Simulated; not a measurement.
# Au6Cd10, PBE: a self-consistent calculation at fixed positions

Program: an electronic-structure code (development build), plane waves with its own PAW datasets. The cell is strained, with displaced atoms. It was generated, and needn't be a real material.

## Input

Lengths are in Å, energies in eV and positions fractional. Keys for the starting density, mixing and convergence are left out.

```yaml
crystal:
  lattice:
    - [0.019454, -0.064233, 5.322901]
    - [5.431102, -5.391908, 2.745325]
    - [5.451249, 5.43151, -2.70633]
  atoms:
    - { symbol: Au, position: [0.739185, 0.460836, 0.857754] }
    - { symbol: Au, position: [0.147627, 0.168606, 0.490337] }
    - { symbol: Au, position: [0.345054, 0.542118, 0.229929] }
    - { symbol: Au, position: [0.818368, 0.809983, 0.501068] }
    - { symbol: Au, position: [0.223696, 0.024951, 0.977752] }
    - { symbol: Au, position: [0.711687, 0.020836, 0.988965] }
    - { symbol: Cd, position: [0.22796, 0.864544, 0.279972] }
    - { symbol: Cd, position: [0.044727, 0.716438, 0.861237] }
    - { symbol: Cd, position: [0.79045, 0.132927, 0.758785] }
    - { symbol: Cd, position: [0.959592, 0.319608, 0.155315] }
    - { symbol: Cd, position: [0.279289, 0.305425, 0.836622] }
    - { symbol: Cd, position: [0.479849, 0.814852, 0.72506] }
    - { symbol: Cd, position: [0.696985, 0.736407, 0.10882] }
    - { symbol: Cd, position: [0.544124, 0.136625, 0.291341] }
    - { symbol: Cd, position: [0.742715, 0.460012, 0.529677] }
    - { symbol: Cd, position: [0.231046, 0.496792, 0.472206] }
kpoints:
  mp_grid: { grid: [4, 3, 3], shift: [0.5, 0.5, 0.5] }
magnetization:
  spin_polarized: false
scf:
  occupations: { method: fermi_dirac }
  lower_state_search: "off"
hamiltonian:
  pseudopotentials: { kind: paw }
  xc: pbe
basis:
  ecutwfc: 420
```

## Result

- Free energy: -161438.0160 eV per cell, -10089.8760 eV per atom (its zero depends on the PAW datasets)
- Energy extrapolated to zero smearing: -161437.9715 eV per cell
- Valence electrons: 314
- k-points at the start of the run: 18
- Spin: not polarised

Electrons near each atom are the smooth valence density's integral over a sphere (radii in Å: Au 1.40, Cd 1.40). The spheres may overlap, only waves up to 11 Å⁻¹ are summed, and the values aren't ionic charges.

| Atom | Electrons |
|---|---|
| Au 1 | 18.01 |
| Au 2 | 17.85 |
| Au 3 | 18.08 |
| Au 4 | 17.80 |
| Au 5 | 18.24 |
| Au 6 | 18.24 |
| Cd 7 | 18.85 |
| Cd 8 | 18.77 |
| Cd 9 | 19.20 |
| Cd 10 | 18.87 |
| Cd 11 | 18.84 |
| Cd 12 | 18.77 |
| Cd 13 | 18.82 |
| Cd 14 | 18.74 |
| Cd 15 | 19.02 |
| Cd 16 | 19.08 |

Long-wave Fourier components of the smooth valence density, as its integral over the cell times exp(-iG·r), in electrons:

| h k l | d, Å | Re | Im |
|---|---|---|---|
| 0 0 1 | 7.679 | 12.6 | 2.89 |
| 0 1 0 | 7.622 | 3.71 | -3.10 |
| 0 1 1 | 5.441 | 27.4 | 3.32 |
| 0 1 -1 | 5.378 | 19.9 | 0.42 |
| 1 1 -1 | 4.816 | -5.51 | -1.82 |
| 1 1 0 | 4.795 | -14.0 | -7.61 |
| 1 0 -1 | 4.767 | 25.7 | 4.72 |
| 1 0 0 | 4.725 | 3.65 | 5.22 |
| 0 0 2 | 3.839 | -2.67 | 26.9 |
| 0 2 0 | 3.811 | -4.76 | 5.99 |
| 1 2 0 | 3.612 | -14.4 | 3.39 |
| 1 1 -2 | 3.612 | 5.99 | -14.8 |
| 1 2 -1 | 3.612 | 8.06 | -4.17 |
| 1 0 -2 | 3.600 | 0.86 | 11.7 |

This state isn't known to be the ground state.
